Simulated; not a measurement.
# Br4Be2, PBE: a self-consistent calculation at fixed positions

Program: an electronic-structure code (development build), plane waves with its own PAW datasets. The cell is strained, with displaced atoms. It was generated, and needn't be a real material.

## Input

Lengths are in Å, energies in eV and positions fractional. Keys for the starting density, mixing and convergence are left out.

```yaml
crystal:
  lattice:
    - [-0.005007, 0.204266, 5.532857]
    - [5.432392, -0.11675, -0.005031]
    - [2.609633, 4.984148, -2.577225]
  atoms:
    - { symbol: Br, position: [0.121572, 0.099787, 0.203163] }
    - { symbol: Br, position: [0.868969, 0.855285, 0.81695] }
    - { symbol: Br, position: [0.416207, 0.335069, 0.77817] }
    - { symbol: Br, position: [0.578058, 0.69214, 0.213116] }
    - { symbol: Be, position: [0.244942, 0.973484, 0.028401] }
    - { symbol: Be, position: [0.733875, 0.993462, 0.003862] }
kpoints:
  mp_grid: { grid: [4, 4, 4], shift: [0.5, 0.5, 0.0] }
magnetization:
  spin_polarized: false
scf:
  occupations: { method: fermi_dirac }
  lower_state_search: "off"
hamiltonian:
  pseudopotentials: { kind: paw }
  xc: pbe
basis:
  ecutwfc: 420
```

## Result

- Free energy: -11322.8169 eV per cell, -1887.1361 eV per atom (its zero depends on the PAW datasets)
- Energy extrapolated to zero smearing: -11322.8169 eV per cell
- Valence electrons: 32
- k-points at the start of the run: 32
- Spin: not polarised

Electrons near each atom are the smooth valence density's integral over a sphere (radii in Å: Br 1.40, Be 1.31). The spheres may overlap, only waves up to 11 Å⁻¹ are summed, and the values aren't ionic charges.

| Atom | Electrons |
|---|---|
| Br 1 | 6.36 |
| Br 2 | 6.28 |
| Br 3 | 6.17 |
| Br 4 | 6.30 |
| Be 5 | 2.88 |
| Be 6 | 2.75 |

Long-wave Fourier components of the smooth valence density, as its integral over the cell times exp(-iG·r), in electrons:

| h k l | d, Å | Re | Im |
|---|---|---|---|
| 0 0 1 | 5.131 | 8.19 | -0.35 |
| 1 0 0 | 5.020 | -1.88 | 0.03 |
| 0 1 0 | 4.885 | 5.14 | 1.59 |
| 1 0 -1 | 4.719 | 2.63 | 0.93 |
| 0 1 1 | 4.716 | 6.15 | -0.76 |
| 1 1 0 | 3.872 | -0.38 | 0.09 |
| 1 -1 -1 | 3.870 | -0.19 | -0.43 |
| 1 -1 0 | 3.220 | 11.6 | -0.17 |
| 1 1 1 | 3.123 | -11.9 | -0.37 |
| 1 1 -1 | 3.059 | 11.3 | 0.77 |
| 1 0 1 | 3.009 | -0.90 | 0.17 |
| 1 -1 -2 | 2.974 | -9.47 | -0.29 |
| 0 1 -1 | 2.951 | 0.41 | 1.90 |
| 0 1 2 | 2.840 | -0.40 | -0.33 |

This state isn't known to be the ground state.
